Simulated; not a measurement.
# Zr4Pd4, PBE: a self-consistent calculation at fixed positions

Program: an electronic-structure code (development build), plane waves with its own PAW datasets. The cell is a known structure type with other elements put in, at an estimated volume. It was generated, and needn't be a real material.

## Input

Lengths are in Å, energies in eV and positions fractional. Keys for the starting density, mixing and convergence are left out.

```yaml
crystal:
  lattice:
    - [1.778158, 3.07986, 0.0]
    - [-1.778158, 3.07986, 0.0]
    - [0.0, 0.0, 12.029214]
  atoms:
    - { symbol: Zr, position: [0.33333, 0.33334, 0.117] }
    - { symbol: Zr, position: [0.66666, 0.66667, 0.617] }
    - { symbol: Zr, position: [0.33333, 0.33334, 0.383] }
    - { symbol: Zr, position: [0.66667, 0.66667, 0.883] }
    - { symbol: Pd, position: [0.0, 0.0, 0.0] }
    - { symbol: Pd, position: [0.0, 0.0, 0.5] }
    - { symbol: Pd, position: [0.66667, 0.66666, 0.25] }
    - { symbol: Pd, position: [0.33334, 0.33333, 0.75] }
kpoints:
  mp_grid: { grid: [6, 6, 2], shift: [0.0, 0.0, 0.5] }
magnetization:
  spin_polarized: false
scf:
  occupations: { method: fermi_dirac, width: 0.1168 }
  lower_state_search: "off"
hamiltonian:
  pseudopotentials: { kind: paw }
  xc: pbe
basis:
  ecutwfc: 420
```

## Result

- Free energy: -44625.2476 eV per cell, -5578.1559 eV per atom (its zero depends on the PAW datasets)
- Energy extrapolated to zero smearing: -44625.1126 eV per cell
- Valence electrons: 120
- k-points at the start of the run: 7
- Spin: not polarised

Electrons near each atom are the smooth valence density's integral over a sphere (radii in Å: Zr 1.40, Pd 1.40). The spheres may overlap, only waves up to 11 Å⁻¹ are summed, and the values aren't ionic charges.

| Atom | Electrons |
|---|---|
| Zr 1 | 10.52 |
| Zr 2 | 10.52 |
| Zr 3 | 10.52 |
| Zr 4 | 10.52 |
| Pd 5 | 18.06 |
| Pd 6 | 18.06 |
| Pd 7 | 17.74 |
| Pd 8 | 17.74 |

Long-wave Fourier components of the smooth valence density, as the integral over the cell of the density times exp(-iG·r), in electrons:

| h k l | d, Å | Re | Im |
|---|---|---|---|
| 0 0 2 | 6.015 | 3.91 | 0.00 |
| 0 1 0 | 3.080 | -0.32 | 0.00 |
| 1 0 0 | 3.080 | -0.32 | 0.00 |
| 1 1 0 | 3.080 | -0.32 | 0.00 |
| 0 0 4 | 3.007 | 23.3 | 0.00 |
| 0 1 1 | 2.984 | 6.37 | 0.00 |
| 0 1 -1 | 2.984 | -6.37 | 0.00 |
| 1 0 1 | 2.984 | 6.37 | 0.00 |
| 1 0 -1 | 2.984 | -6.37 | 0.00 |
| 1 1 1 | 2.984 | -6.37 | 0.00 |
| 1 1 -1 | 2.984 | 6.37 | 0.00 |
| 0 1 2 | 2.741 | 31.1 | 0.00 |
| 0 1 -2 | 2.741 | 31.1 | 0.00 |
| 1 0 2 | 2.741 | 31.1 | 0.00 |

This state isn't known to be the ground state.
